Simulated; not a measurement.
# S6P2Tl2, r2SCAN0: a self-consistent calculation at fixed positions

Program: an electronic-structure code (development build), plane waves with its own PAW datasets. The cell matches entry 7222697 of the Crystallography Open Database, at 1.030 times its volume per atom.

## Input

Lengths are in Å, energies in eV and positions fractional. Keys for the starting density, mixing and convergence are left out.

```yaml
crystal:
  lattice:
    - [0.0, 6.959025, 0.0]
    - [4.00457, -3.479513, 4.553355]
    - [4.00457, 3.479513, -4.553355]
  atoms:
    - { symbol: S, position: [0.5, 0.3051, 0.3051] }
    - { symbol: S, position: [0.5, 0.6949, 0.6949] }
    - { symbol: P, position: [0.3372, 0.3372, 0.6628] }
    - { symbol: P, position: [0.6628, 0.6628, 0.3372] }
    - { symbol: Tl, position: [0.0, 0.7351, 0.7351] }
    - { symbol: Tl, position: [0.0, 0.2649, 0.2649] }
    - { symbol: S, position: [0.4647, 0.222, 0.778] }
    - { symbol: S, position: [0.9793, 0.222, 0.778] }
    - { symbol: S, position: [0.5353, 0.778, 0.222] }
    - { symbol: S, position: [0.0207, 0.778, 0.222] }
kpoints:
  mp_grid: { grid: [2, 2, 2], shift: [0, 0, 0] }
magnetization:
  spin_polarized: false
scf:
  occupations: { method: cold, width: 0.0103 }
hamiltonian:
  pseudopotentials: { kind: paw }
  xc: r2scan0
basis:
  ecutwfc: 500
```

## Result

The hybrid ran on the mesh above. Its free energy and density were then corrected to a 3×3×3 mesh, by adding the change that an r2SCAN run showed between the two meshes.

- Free energy: -29867.4472 eV per cell, -2986.7447 eV per atom (its zero depends on the PAW datasets)
- Valence electrons: 72
- k-points at the start of the run: 5
- Spin: not polarised

Electrons near each atom are the smooth valence density's integral over a sphere (radii in Å: S 1.32, P 1.39, Tl 1.40). The spheres may overlap, only waves up to 11 Å⁻¹ are summed, and the values aren't ionic charges.

| Atom | Electrons |
|---|---|
| S 1 | 5.46 |
| S 2 | 5.46 |
| P 3 | 5.51 |
| P 4 | 5.51 |
| Tl 5 | 11.11 |
| Tl 6 | 11.11 |
| S 7 | 5.45 |
| S 8 | 5.45 |
| S 9 | 5.45 |
| S 10 | 5.45 |

Long-wave Fourier components of the smooth valence density, as its integral over the cell times exp(-iG·r), in electrons:

| h k l | d, Å | Re | Im |
|---|---|---|---|
| 0 0 1 | 6.014 | -5.75 | 0.00 |
| 0 1 0 | 6.014 | -5.75 | 0.00 |
| 1 -1 1 | 5.529 | 8.15 | 0.00 |
| 1 0 0 | 5.529 | 8.15 | 0.00 |
| 1 0 1 | 5.253 | 8.88 | 0.00 |
| 1 -1 0 | 5.253 | 8.88 | 0.00 |
| 0 1 -1 | 4.553 | 8.66 | 0.00 |
| 0 1 1 | 4.005 | -2.65 | 0.00 |
| 2 -1 1 | 3.479 | 13.0 | 0.00 |
| 1 0 -1 | 3.441 | -1.83 | 0.00 |
| 1 1 0 | 3.441 | -1.83 | 0.00 |
| 1 -2 1 | 3.441 | -1.83 | 0.00 |
| 1 -1 2 | 3.441 | -1.83 | 0.00 |
| 1 0 2 | 3.243 | -12.0 | 0.00 |

This state isn't known to be the ground state.
